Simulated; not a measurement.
# CsClSe2GeTl, r2SCAN: a self-consistent calculation at fixed positions

Program: an electronic-structure code (development build), plane waves with its own PAW datasets. The cell is a stack of two films. It was generated, and needn't be a real material.

## Input

Lengths are in Å, energies in eV and positions fractional. Keys for the starting density, mixing and convergence are left out.

```yaml
crystal:
  lattice:
    - [4.516973, -0.038856, -0.01673]
    - [2.224835, 3.871897, 0.005279]
    - [-0.042327, 0.03986, 11.51132]
  atoms:
    - { symbol: Cs, position: [0.712348, 0.184429, 0.302196] }
    - { symbol: Cl, position: [0.9905, 0.535159, 0.081046] }
    - { symbol: Se, position: [0.82433, 0.514565, 0.76498] }
    - { symbol: Se, position: [0.419002, 0.247203, 0.5518] }
    - { symbol: Ge, position: [0.138832, 0.886266, 0.655015] }
    - { symbol: Tl, position: [0.493998, 0.203236, 0.918847] }
kpoints:
  mp_grid: { grid: [5, 5, 2], shift: [0.0, 0.5, 0.5] }
magnetization:
  spin_polarized: false
scf:
  occupations: { method: fermi_dirac }
  lower_state_search: "off"
hamiltonian:
  pseudopotentials: { kind: paw }
  xc: r2scan
basis:
  ecutwfc: 500
```

## Result

- Free energy: -33490.8568 eV per cell, -5581.8095 eV per atom (its zero depends on the PAW datasets)
- Energy extrapolated to zero smearing: -33490.8035 eV per cell
- Valence electrons: 75
- k-points at the start of the run: 25
- Spin: not polarised

Electrons near each atom are the smooth valence density's integral over a sphere (radii in Å: Cs 1.40, Cl 1.28, Se 1.40, Ge 1.40, Tl 1.40). The spheres may overlap, only waves up to 11 Å⁻¹ are summed, and the values aren't ionic charges.

| Atom | Electrons |
|---|---|
| Cs 1 | 6.70 |
| Cl 2 | 6.20 |
| Se 3 | 14.89 |
| Se 4 | 14.93 |
| Ge 5 | 12.42 |
| Tl 6 | 11.16 |

Long-wave Fourier components of the smooth valence density, as its integral over the cell times exp(-iG·r), in electrons:

| h k l | d, Å | Re | Im |
|---|---|---|---|
| 0 0 1 | 11.511 | -6.86 | 26.7 |
| 0 0 2 | 5.755 | -3.39 | -9.63 |
| 1 0 0 | 3.936 | -3.33 | 1.26 |
| 0 1 0 | 3.891 | -4.46 | -15.8 |
| 1 1 0 | 3.877 | -6.23 | 10.2 |
| 0 0 3 | 3.837 | 4.03 | 6.97 |
| 1 0 -1 | 3.735 | 1.99 | 7.67 |
| 1 0 1 | 3.713 | 5.76 | 12.3 |
| 0 1 1 | 3.694 | -10.4 | -0.68 |
| 0 1 -1 | 3.678 | -5.86 | 6.76 |
| 1 1 -1 | 3.678 | -15.2 | -1.36 |
| 1 1 1 | 3.671 | -0.65 | -5.56 |
| 1 0 -2 | 3.264 | -2.58 | -5.16 |
| 1 0 2 | 3.234 | -30.6 | -23.5 |

This state isn't known to be the ground state.
